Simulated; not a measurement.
# Sb4K2, a composed functional: a self-consistent calculation at fixed positions

Program: an electronic-structure code (development build), plane waves with its own PAW datasets. The cell is a known structure type with other elements put in, then strained and with its atoms displaced. It was generated, and needn't be a real material.

## Input

Lengths are in Å, energies in eV and positions fractional. Keys for the starting density, mixing and convergence are left out.

```yaml
crystal:
  lattice:
    - [4.497572, -0.038028, -0.020727]
    - [-0.038028, 4.556725, -0.012933]
    - [-0.042451, -0.026489, 9.306708]
  atoms:
    - { symbol: Sb, position: [0.045251, 0.504378, 0.347736] }
    - { symbol: Sb, position: [0.476533, 0.046938, 0.636756] }
    - { symbol: Sb, position: [0.983154, 0.98685, 0.020469] }
    - { symbol: Sb, position: [0.527391, 0.534305, 0.978538] }
    - { symbol: K, position: [0.057657, 0.477294, 0.771981] }
    - { symbol: K, position: [0.508002, 0.010202, 0.251785] }
kpoints:
  mp_grid: { grid: [4, 4, 2], shift: [0.5, 0.5, 0.0] }
magnetization:
  spin_polarized: false
scf:
  occupations: { method: fermi_dirac }
  lower_state_search: "off"
hamiltonian:
  pseudopotentials: { kind: paw }
  xc: { exchange: rpbe, correlation: vwn5 }
basis:
  ecutwfc: 420
```

## Result

- Free energy: -29329.9072 eV per cell, -4888.3179 eV per atom (its zero depends on the PAW datasets)
- Energy extrapolated to zero smearing: -29329.8043 eV per cell
- Valence electrons: 78
- k-points at the start of the run: 16
- Spin: not polarised

Electrons near each atom are the smooth valence density's integral over a sphere (radii in Å: Sb 1.40, K 1.40). The spheres may overlap, only waves up to 11 Å⁻¹ are summed, and the values aren't ionic charges.

| Atom | Electrons |
|---|---|
| Sb 1 | 12.95 |
| Sb 2 | 12.96 |
| Sb 3 | 13.10 |
| Sb 4 | 13.11 |
| K 5 | 8.02 |
| K 6 | 7.99 |

Long-wave Fourier components of the smooth valence density, as its integral over the cell times exp(-iG·r), in electrons:

| h k l | d, Å | Re | Im |
|---|---|---|---|
| 0 0 1 | 9.306 | 11.6 | -0.84 |
| 0 0 2 | 4.653 | 3.64 | 1.61 |
| 0 1 0 | 4.556 | -0.20 | -1.00 |
| 1 0 0 | 4.497 | -0.68 | -3.78 |
| 0 1 -1 | 4.101 | -4.22 | 3.48 |
| 0 1 1 | 4.083 | 1.70 | 6.58 |
| 1 0 -1 | 4.064 | 0.88 | 13.0 |
| 1 0 1 | 4.034 | 3.14 | -2.02 |
| 0 1 -2 | 3.265 | 4.91 | 28.3 |
| 1 0 -2 | 3.249 | -2.47 | -8.85 |
| 0 1 2 | 3.246 | -1.28 | -19.9 |
| 1 -1 0 | 3.228 | -8.68 | 1.50 |
| 1 0 2 | 3.219 | 0.45 | 19.2 |
| 1 1 0 | 3.174 | -10.5 | 4.17 |

This state isn't known to be the ground state.
